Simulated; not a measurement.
# Al2Hf2S8, r2SCAN: a self-consistent calculation at fixed positions

Program: an electronic-structure code (development build), plane waves with its own PAW datasets. The cell is a known structure type with other elements put in, then strained and with its atoms displaced. It was generated, and needn't be a real material.

## Input

Lengths are in Å, energies in eV and positions fractional. Keys for the starting density, mixing and convergence are left out.

```yaml
crystal:
  lattice:
    - [4.335019, -0.131582, 0.027068]
    - [2.439731, -8.727534, -0.181883]
    - [-0.039427, -0.137584, -5.98698]
  atoms:
    - { symbol: Al, position: [0.586897, 0.827552, 0.719683] }
    - { symbol: Al, position: [0.405014, 0.157481, 0.274192] }
    - { symbol: Hf, position: [0.230789, 0.601802, 0.2682] }
    - { symbol: Hf, position: [0.78068, 0.386167, 0.747523] }
    - { symbol: S, position: [0.667061, 0.683574, 0.995406] }
    - { symbol: S, position: [0.356811, 0.321441, 0.470664] }
    - { symbol: S, position: [0.330744, 0.342588, 0.996132] }
    - { symbol: S, position: [0.669577, 0.665818, 0.51214] }
    - { symbol: S, position: [0.107377, 0.826724, 0.797405] }
    - { symbol: S, position: [0.883702, 0.181915, 0.257388] }
    - { symbol: S, position: [0.477064, 0.004538, 0.017063] }
    - { symbol: S, position: [0.510214, 0.007642, 0.489837] }
kpoints:
  mp_grid: { grid: [4, 2, 3], shift: [0.5, 0.0, 0.0] }
magnetization:
  spin_polarized: false
scf:
  occupations: { method: fermi_dirac }
  lower_state_search: "off"
hamiltonian:
  pseudopotentials: { kind: paw }
  xc: r2scan
basis:
  ecutwfc: 500
```

## Result

- Free energy: -39792.1692 eV per cell, -3316.0141 eV per atom (its zero depends on the PAW datasets)
- Energy extrapolated to zero smearing: -39792.0968 eV per cell
- Valence electrons: 106
- k-points at the start of the run: 12
- Spin: not polarised

Electrons near each atom are the smooth valence density's integral over a sphere (radii in Å: Al 1.40, Hf 1.40, S 1.32). The spheres may overlap, only waves up to 11 Å⁻¹ are summed, and the values aren't ionic charges.

| Atom | Electrons |
|---|---|
| Al 1 | 4.10 |
| Al 2 | 4.75 |
| Hf 3 | 23.63 |
| Hf 4 | 23.61 |
| S 5 | 5.56 |
| S 6 | 5.73 |
| S 7 | 5.52 |
| S 8 | 5.71 |
| S 9 | 5.48 |
| S 10 | 5.50 |
| S 11 | 5.40 |
| S 12 | 5.82 |

Long-wave Fourier components of the smooth valence density, as its integral over the cell times exp(-iG·r), in electrons:

| h k l | d, Å | Re | Im |
|---|---|---|---|
| 0 1 0 | 8.643 | -30.0 | -1.64 |
| 0 0 1 | 5.982 | -2.31 | -1.20 |
| 0 1 1 | 5.028 | 17.6 | 0.80 |
| 0 1 -1 | 4.816 | -13.0 | 0.42 |
| 0 2 0 | 4.321 | 2.05 | 0.52 |
| 1 1 0 | 4.262 | 9.39 | 0.39 |
| 1 0 0 | 4.138 | -5.87 | -0.16 |
| 0 2 1 | 3.582 | -44.2 | 0.78 |
| 1 2 0 | 3.569 | -28.4 | -2.20 |
| 1 1 -1 | 3.476 | -31.8 | -2.33 |
| 1 1 1 | 3.465 | 30.8 | -0.96 |
| 1 0 -1 | 3.445 | 35.3 | -1.96 |
| 0 2 -1 | 3.429 | 41.2 | 6.54 |
| 1 0 1 | 3.364 | -32.8 | 2.18 |

This state isn't known to be the ground state.
